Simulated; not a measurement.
# Zn2P2H, a composed functional: a self-consistent calculation at fixed positions

Program: an electronic-structure code (development build), plane waves with its own PAW datasets. The cell is a known structure type with other elements put in, at an estimated volume. It was generated, and needn't be a real material.

## Input

Lengths are in Å, energies in eV and positions fractional. Keys for the starting density, mixing and convergence are left out.

```yaml
crystal:
  lattice:
    - [1.8973, 3.286218, 0.0]
    - [-1.8973, 3.286218, 0.0]
    - [0.0, 0.0, 6.342203]
  atoms:
    - { symbol: Zn, position: [0.3333, 0.3334, 0.634] }
    - { symbol: Zn, position: [0.6667, 0.6666, 0.366] }
    - { symbol: P, position: [0.3333, 0.3334, 0.2589] }
    - { symbol: P, position: [0.6667, 0.6666, 0.7411] }
    - { symbol: H, position: [0.0, 0.0, 0.0] }
kpoints:
  mp_grid: { grid: [6, 6, 3], shift: [0.0, 0.0, 0.0] }
magnetization:
  spin_polarized: false
scf:
  occupations: { method: fermi_dirac, width: 0.02 }
  lower_state_search: "off"
hamiltonian:
  pseudopotentials: { kind: paw }
  xc: { exchange: { rpw86: 0.5, pbe: 0.5 }, correlation: lda }
basis:
  ecutwfc: 420
```

## Result

- Free energy: -8302.6907 eV per cell, -1660.5381 eV per atom (its zero depends on the PAW datasets)
- Energy extrapolated to zero smearing: -8302.6883 eV per cell
- Valence electrons: 35
- k-points at the start of the run: 34
- Spin: not polarised

Electrons near each atom are the smooth valence density's integral over a sphere (radii in Å: Zn 1.40, P 1.39, H 0.66). The spheres may overlap, only waves up to 11 Å⁻¹ are summed, and the values aren't ionic charges.

| Atom | Electrons |
|---|---|
| Zn 1 | 11.75 |
| Zn 2 | 11.75 |
| P 3 | 4.58 |
| P 4 | 4.58 |
| H 5 | 0.48 |

Long-wave Fourier components of the smooth valence density, as its integral over the cell times exp(-iG·r), in electrons:

| h k l | d, Å | Re | Im |
|---|---|---|---|
| 0 0 1 | 6.342 | -14.0 | 0.00 |
| 0 1 0 | 3.286 | -10.3 | 0.00 |
| 1 0 0 | 3.286 | -10.3 | 0.00 |
| 1 1 0 | 3.286 | -10.3 | 0.00 |
| 0 0 2 | 3.171 | -5.29 | 0.00 |
| 0 1 1 | 2.918 | 14.1 | 0.00 |
| 0 1 -1 | 2.918 | -1.49 | 0.00 |
| 1 0 1 | 2.918 | 14.1 | 0.00 |
| 1 0 -1 | 2.918 | -1.50 | 0.00 |
| 1 1 1 | 2.918 | -1.50 | 0.00 |
| 1 1 -1 | 2.918 | 14.1 | 0.00 |
| 0 1 2 | 2.282 | -9.92 | 0.00 |
| 0 1 -2 | 2.282 | 14.0 | 0.00 |
| 1 0 2 | 2.282 | -9.92 | 0.00 |

This state isn't known to be the ground state.
